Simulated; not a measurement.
# Pr3Pt3Ag3, revPBE: a self-consistent calculation at fixed positions

Program: an electronic-structure code (development build), plane waves with its own PAW datasets. The cell is a known structure type with other elements put in, then strained and with its atoms displaced. It was generated, and needn't be a real material.

## Input

Lengths are in Å, energies in eV and positions fractional. Keys for the starting density, mixing and convergence are left out.

```yaml
crystal:
  lattice:
    - [3.677232, 6.762677, 0.116585]
    - [-3.933537, 6.910655, 0.245031]
    - [-0.070758, 0.115012, 4.128779]
  atoms:
    - { symbol: Pr, position: [0.415685, 0.588305, 0.012013] }
    - { symbol: Pr, position: [0.575858, 0.010273, 0.936891] }
    - { symbol: Pr, position: [0.045765, 0.388704, 0.993738] }
    - { symbol: Pt, position: [0.003154, 0.005457, 0.00127] }
    - { symbol: Ag, position: [0.777096, 0.250365, 0.468023] }
    - { symbol: Ag, position: [0.226881, 0.01529, 0.477152] }
    - { symbol: Ag, position: [0.991982, 0.802319, 0.52214] }
    - { symbol: Pt, position: [0.34625, 0.320583, 0.516052] }
    - { symbol: Pt, position: [0.67775, 0.620342, 0.547362] }
kpoints:
  mp_grid: { grid: [3, 3, 5], shift: [0.0, 0.0, 0.0] }
magnetization:
  spin_polarized: false
scf:
  occupations: { method: fermi_dirac }
  lower_state_search: "off"
hamiltonian:
  pseudopotentials: { kind: paw }
  xc: revpbe
basis:
  ecutwfc: 420
```

## Result

- Free energy: -81215.6321 eV per cell, -9023.9591 eV per atom (its zero depends on the PAW datasets)
- Energy extrapolated to zero smearing: -81214.8898 eV per cell
- Valence electrons: 150
- k-points at the start of the run: 23
- Spin: not polarised

Electrons near each atom are the smooth valence density's integral over a sphere (radii in Å: Pr 1.40, Pt 1.40, Ag 1.40). The spheres may overlap, only waves up to 11 Å⁻¹ are summed, and the values aren't ionic charges.

| Atom | Electrons |
|---|---|
| Pr 1 | 10.37 |
| Pr 2 | 10.39 |
| Pr 3 | 10.40 |
| Pt 4 | 17.02 |
| Ag 5 | 18.15 |
| Ag 6 | 18.12 |
| Ag 7 | 18.10 |
| Pt 8 | 17.01 |
| Pt 9 | 16.92 |

Long-wave Fourier components of the smooth valence density, as its integral over the cell times exp(-iG·r), in electrons:

| h k l | d, Å | Re | Im |
|---|---|---|---|
| 1 1 0 | 6.825 | 17.8 | -5.01 |
| 0 1 0 | 6.749 | 13.7 | -8.64 |
| 1 0 0 | 6.541 | 14.2 | -1.79 |
| 0 0 1 | 4.123 | -34.6 | 5.08 |
| 1 2 0 | 3.969 | 13.5 | 0.96 |
| 2 1 0 | 3.843 | 23.1 | 14.4 |
| 1 -1 0 | 3.802 | 25.3 | -16.2 |
| 1 1 1 | 3.615 | -3.95 | -4.12 |
| 0 1 1 | 3.608 | -2.16 | 1.47 |
| 1 0 -1 | 3.491 | 4.52 | -0.86 |
| 1 0 1 | 3.484 | -1.37 | -6.60 |
| 1 1 -1 | 3.449 | 2.51 | 10.2 |
| 0 1 -1 | 3.435 | 8.87 | 5.10 |
| 2 2 0 | 3.413 | -2.31 | -4.99 |

This state isn't known to be the ground state.
